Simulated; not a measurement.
# Bi2, PBE: a self-consistent calculation at fixed positions

Program: an electronic-structure code (development build), plane waves with its own PAW datasets. The cell is a known structure type with other elements put in, then strained and with its atoms displaced. It was generated, and needn't be a real material.

## Input

Lengths are in Å, energies in eV and positions fractional. Keys for the starting density, mixing and convergence are left out.

```yaml
crystal:
  lattice:
    - [3.398819, -0.02742, -0.052356]
    - [-1.723156, 2.953013, 0.053971]
    - [-0.083716, 0.051316, 5.49902]
  atoms:
    - { symbol: Bi, position: [0.324806, 0.647626, 0.222087] }
    - { symbol: Bi, position: [0.686696, 0.284828, 0.751622] }
kpoints:
  mp_grid: { grid: [6, 6, 4], shift: [0.0, 0.0, 0.0] }
magnetization:
  spin_polarized: false
scf:
  occupations: { method: tetrahedron }
  lower_state_search: "off"
hamiltonian:
  pseudopotentials: { kind: paw }
  xc: pbe
basis:
  ecutwfc: 420
```

## Result

- Free energy: -24792.5472 eV per cell, -12396.2736 eV per atom (its zero depends on the PAW datasets)
- Valence electrons: 30
- k-points at the start of the run: 76
- Spin: not polarised

Electrons near each atom are the smooth valence density's integral over a sphere (radii in Å: Bi 1.40). The spheres may overlap, only waves up to 11 Å⁻¹ are summed, and the values aren't ionic charges.

| Atom | Electrons |
|---|---|
| Bi 1 | 12.84 |
| Bi 2 | 12.84 |

Long-wave Fourier components of the smooth valence density, as its integral over the cell times exp(-iG·r), in electrons:

| h k l | d, Å | Re | Im |
|---|---|---|---|
| 0 0 1 | 5.496 | 2.23 | 0.18 |
| 1 -1 0 | 2.962 | -9.75 | 2.47 |
| 0 1 0 | 2.939 | -6.27 | -1.35 |
| 1 0 0 | 2.921 | -6.41 | 0.23 |
| 0 0 2 | 2.748 | -13.8 | -2.30 |
| 1 -1 -1 | 2.647 | -10.5 | 3.61 |
| 0 1 1 | 2.612 | 11.0 | 3.35 |
| 1 0 -1 | 2.598 | 11.4 | -1.35 |
| 0 1 -1 | 2.572 | -12.2 | -1.59 |
| 1 -1 1 | 2.569 | 8.96 | -1.50 |
| 1 0 1 | 2.562 | -12.2 | -0.57 |
| 1 -1 -2 | 2.051 | 4.16 | -1.82 |
| 0 1 2 | 2.026 | 4.81 | 1.91 |
| 1 0 -2 | 2.019 | 5.05 | -1.03 |

This state isn't known to be the ground state.
